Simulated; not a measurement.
# Ca2Sb2I2, PBE: a self-consistent calculation at fixed positions

Program: an electronic-structure code (development build), plane waves with its own PAW datasets. The cell is a known structure type with other elements put in, at an estimated volume. It was generated, and needn't be a real material.

## Input

Lengths are in Å, energies in eV and positions fractional. Keys for the starting density, mixing and convergence are left out.

```yaml
crystal:
  lattice:
    - [5.110943, 0.0, 0.0]
    - [-2.555471, 4.426207, 0.0]
    - [0.0, 0.0, 9.353795]
  atoms:
    - { symbol: Ca, position: [0.0, 0.0, 0.0] }
    - { symbol: Ca, position: [0.0, 0.0, 0.5] }
    - { symbol: Sb, position: [0.3333, 0.6667, 0.75] }
    - { symbol: Sb, position: [0.6666, 0.3333, 0.25] }
    - { symbol: I, position: [0.3333, 0.6667, 0.25] }
    - { symbol: I, position: [0.6666, 0.3333, 0.75] }
kpoints:
  mp_grid: { grid: [4, 4, 2], shift: [0.0, 0.0, 0.5] }
magnetization:
  spin_polarized: false
scf:
  occupations: { method: fermi_dirac, width: 0.0101 }
  lower_state_search: "off"
hamiltonian:
  pseudopotentials: { kind: paw }
  xc: pbe
basis:
  ecutwfc: 420
```

## Result

- Free energy: -31629.1190 eV per cell, -5271.5198 eV per atom (its zero depends on the PAW datasets)
- Energy extrapolated to zero smearing: -31629.1166 eV per cell
- Valence electrons: 84
- k-points at the start of the run: 7
- Spin: not polarised

Electrons near each atom are the smooth valence density's integral over a sphere (radii in Å: Ca 1.40, Sb 1.40, I 1.40). The spheres may overlap, only waves up to 11 Å⁻¹ are summed, and the values aren't ionic charges.

| Atom | Electrons |
|---|---|
| Ca 1 | 8.25 |
| Ca 2 | 8.25 |
| Sb 3 | 13.10 |
| Sb 4 | 13.10 |
| I 5 | 15.10 |
| I 6 | 15.10 |

Long-wave Fourier components of the smooth valence density, as its integral over the cell times exp(-iG·r), in electrons:

| h k l | d, Å | Re | Im |
|---|---|---|---|
| 0 0 2 | 4.677 | -35.7 | 0.00 |
| 0 1 0 | 4.426 | -10.3 | 0.00 |
| 1 0 0 | 4.426 | -10.3 | -0.01 |
| 1 -1 0 | 4.426 | -10.3 | -0.01 |
| 0 1 1 | 4.001 | 2.54 | 0.00 |
| 0 1 -1 | 4.001 | -2.54 | 0.00 |
| 1 0 1 | 4.001 | -2.54 | 0.00 |
| 1 0 -1 | 4.001 | 2.54 | 0.00 |
| 1 -1 1 | 4.001 | 2.54 | 0.00 |
| 1 -1 -1 | 4.001 | -2.54 | 0.00 |
| 0 1 2 | 3.215 | 31.6 | 0.00 |
| 0 1 -2 | 3.215 | 31.6 | 0.00 |
| 1 0 2 | 3.215 | 31.6 | 0.01 |
| 1 0 -2 | 3.215 | 31.6 | 0.01 |

This state isn't known to be the ground state.
